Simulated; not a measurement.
# Au3Ga3Mg3, a composed functional: a self-consistent calculation at fixed positions

Program: an electronic-structure code (development build), plane waves with its own PAW datasets. The cell matches entry 2019455 of the Crystallography Open Database, at 1.026 times its volume per atom.

## Input

Lengths are in Å, energies in eV and positions fractional. Keys for the starting density, mixing and convergence are left out.

```yaml
crystal:
  lattice:
    - [7.431749, 0.0, 0.0]
    - [-3.715875, 6.436085, 0.0]
    - [0.0, 0.0, 3.402898]
  atoms:
    - { symbol: Au, position: [0.0, 0.0, 0.0] }
    - { symbol: Au, position: [0.3333, 0.6667, 0.5] }
    - { symbol: Au, position: [0.6667, 0.3333, 0.5] }
    - { symbol: Ga, position: [0.2816, 0.0, 0.5] }
    - { symbol: Ga, position: [0.7184, 0.7184, 0.5] }
    - { symbol: Ga, position: [0.0, 0.2816, 0.5] }
    - { symbol: Mg, position: [0.6152, 0.0, 0.0] }
    - { symbol: Mg, position: [0.3848, 0.3848, 0.0] }
    - { symbol: Mg, position: [0.0, 0.6152, 0.0] }
kpoints:
  mp_grid: { grid: [2, 2, 3], shift: [0, 0, 0] }
magnetization:
  spin_polarized: false
scf:
  occupations: { method: gaussian, width: 0.0629 }
hamiltonian:
  pseudopotentials: { kind: paw }
  xc:
    exchange: pbe
    correlation: pbe
    exx: { coeff: 0.112, omega: 0.242 }
basis:
  ecutwfc: 420
```

## Result

The hybrid ran on the mesh above. Its free energy and density were then corrected to a 3×3×5 mesh, by adding the change that a PBE run showed between the two meshes.

- Free energy: -56577.2655 eV per cell, -6286.3628 eV per atom (its zero depends on the PAW datasets)
- Valence electrons: 126
- k-points at the start of the run: 6
- Spin: not polarised

Electrons near each atom are the smooth valence density's integral over a sphere (radii in Å: Au 1.40, Ga 1.40, Mg 1.40). The spheres may overlap, only waves up to 11 Å⁻¹ are summed, and the values aren't ionic charges.

| Atom | Electrons |
|---|---|
| Au 1 | 17.99 |
| Au 2 | 18.00 |
| Au 3 | 18.00 |
| Ga 4 | 12.02 |
| Ga 5 | 12.02 |
| Ga 6 | 12.02 |
| Mg 7 | 8.97 |
| Mg 8 | 8.97 |
| Mg 9 | 8.97 |

Long-wave Fourier components of the smooth valence density, as its integral over the cell times exp(-iG·r), in electrons:

| h k l | d, Å | Re | Im |
|---|---|---|---|
| 1 0 0 | 6.436 | 2.64 | 0.00 |
| 0 1 0 | 6.436 | 2.64 | 0.00 |
| 1 -1 0 | 6.436 | 2.62 | 0.00 |
| 1 1 0 | 3.716 | 17.3 | -5.69 |
| 2 -1 0 | 3.716 | 17.3 | 5.69 |
| 1 -2 0 | 3.716 | 17.3 | -5.69 |
| 0 0 1 | 3.403 | -19.7 | 0.00 |
| 2 0 0 | 3.218 | 1.08 | 0.00 |
| 0 2 0 | 3.218 | 1.08 | 0.00 |
| 2 -2 0 | 3.218 | 1.11 | 0.00 |
| 1 0 1 | 3.008 | 14.5 | 0.00 |
| 1 0 -1 | 3.008 | 14.5 | 0.00 |
| 0 1 1 | 3.008 | 14.5 | 0.00 |
| 0 1 -1 | 3.008 | 14.5 | 0.00 |

This state isn't known to be the ground state.
